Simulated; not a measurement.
# Zn8Sb8Ca4, a composed functional: a self-consistent calculation at fixed positions

Program: an electronic-structure code (development build), plane waves with its own PAW datasets. The cell is a crystal's, with a point defect. It was generated, and needn't be a real material.

## Input

Lengths are in Å, energies in eV and positions fractional. Keys for the starting density, mixing and convergence are left out.

```yaml
crystal:
  lattice:
    - [6.503366, 3.858818, 0.004644]
    - [-4.537086, 8.066659, 0.07053]
    - [-0.025732, 0.053582, 7.290925]
  atoms:
    - { symbol: Zn, position: [0.218948, 0.248285, 0.645134] }
    - { symbol: Sb, position: [0.207631, 0.757971, 0.59815] }
    - { symbol: Zn, position: [0.647631, 0.996743, 0.599258] }
    - { symbol: Zn, position: [0.645217, 0.520393, 0.623843] }
    - { symbol: Zn, position: [0.324358, 0.487324, 0.361617] }
    - { symbol: Zn, position: [0.275193, 0.016451, 0.373973] }
    - { symbol: Zn, position: [0.820021, 0.260832, 0.320285] }
    - { symbol: Zn, position: [0.804663, 0.737961, 0.378994] }
    - { symbol: Ca, position: [0.02217, 0.008835, 0.001808] }
    - { symbol: Ca, position: [0.008104, 0.450623, 0.05223] }
    - { symbol: Ca, position: [0.511522, 0.233641, 0.980286] }
    - { symbol: Ca, position: [0.486195, 0.728527, 0.019969] }
    - { symbol: Sb, position: [0.132312, 0.236056, 0.250281] }
    - { symbol: Sb, position: [0.166923, 0.736932, 0.251051] }
    - { symbol: Sb, position: [0.694748, 0.999364, 0.26808] }
    - { symbol: Sb, position: [0.624909, 0.487743, 0.225368] }
    - { symbol: Sb, position: [0.318126, 0.493435, 0.77987] }
    - { symbol: Zn, position: [0.290781, 0.030104, 0.754024] }
    - { symbol: Sb, position: [0.850389, 0.227049, 0.717361] }
    - { symbol: Sb, position: [0.867702, 0.777325, 0.736072] }
kpoints:
  mp_grid: { grid: [3, 2, 3], shift: [0.0, 0.0, 0.0] }
magnetization:
  spin_polarized: false
scf:
  occupations: { method: fermi_dirac }
  lower_state_search: "off"
hamiltonian:
  pseudopotentials: { kind: paw }
  xc:
    exchange: { pbe: { weight: 1.0, kappa: 0.752, mu: 0.122 } }
    correlation: pbe
basis:
  ecutwfc: 420
```

## Result

- Free energy: -84528.7167 eV per cell, -4226.4358 eV per atom (its zero depends on the PAW datasets)
- Energy extrapolated to zero smearing: -84528.6226 eV per cell
- Valence electrons: 256
- k-points at the start of the run: 10
- Spin: not polarised

Electrons near each atom are the smooth valence density's integral over a sphere (radii in Å: Zn 1.40, Sb 1.40, Ca 1.40). The spheres may overlap, only waves up to 11 Å⁻¹ are summed, and the values aren't ionic charges.

| Atom | Electrons |
|---|---|
| Zn 1 | 11.32 |
| Sb 2 | 13.21 |
| Zn 3 | 11.21 |
| Zn 4 | 10.98 |
| Zn 5 | 11.26 |
| Zn 6 | 11.19 |
| Zn 7 | 11.39 |
| Zn 8 | 11.16 |
| Ca 9 | 8.53 |
| Ca 10 | 8.58 |
| Ca 11 | 8.42 |
| Ca 12 | 8.46 |
| Sb 13 | 13.43 |
| Sb 14 | 13.31 |
| Sb 15 | 13.27 |
| Sb 16 | 13.32 |
| Sb 17 | 13.25 |
| Zn 18 | 11.34 |
| Sb 19 | 13.11 |
| Sb 20 | 13.16 |

Long-wave Fourier components of the smooth valence density, as its integral over the cell times exp(-iG·r), in electrons:

| h k l | d, Å | Re | Im |
|---|---|---|---|
| 0 1 0 | 9.252 | 1.24 | -5.13 |
| 1 0 0 | 7.560 | 4.29 | -10.0 |
| 0 0 1 | 7.290 | -28.9 | -8.78 |
| 1 1 0 | 5.922 | 13.6 | 1.17 |
| 1 -1 0 | 5.789 | 13.3 | 6.84 |
| 0 1 1 | 5.770 | -7.89 | -2.94 |
| 0 1 -1 | 5.683 | -5.99 | -14.0 |
| 1 0 1 | 5.250 | 8.55 | -4.29 |
| 1 0 -1 | 5.245 | -6.45 | 1.55 |
| 0 2 0 | 4.626 | -3.76 | -6.07 |
| 1 1 1 | 4.621 | -3.28 | -8.65 |
| 1 1 -1 | 4.572 | 10.8 | 1.67 |
| 1 -1 -1 | 4.554 | -5.55 | -4.19 |
| 1 -1 1 | 4.513 | 6.22 | 10.4 |

This state isn't known to be the ground state.
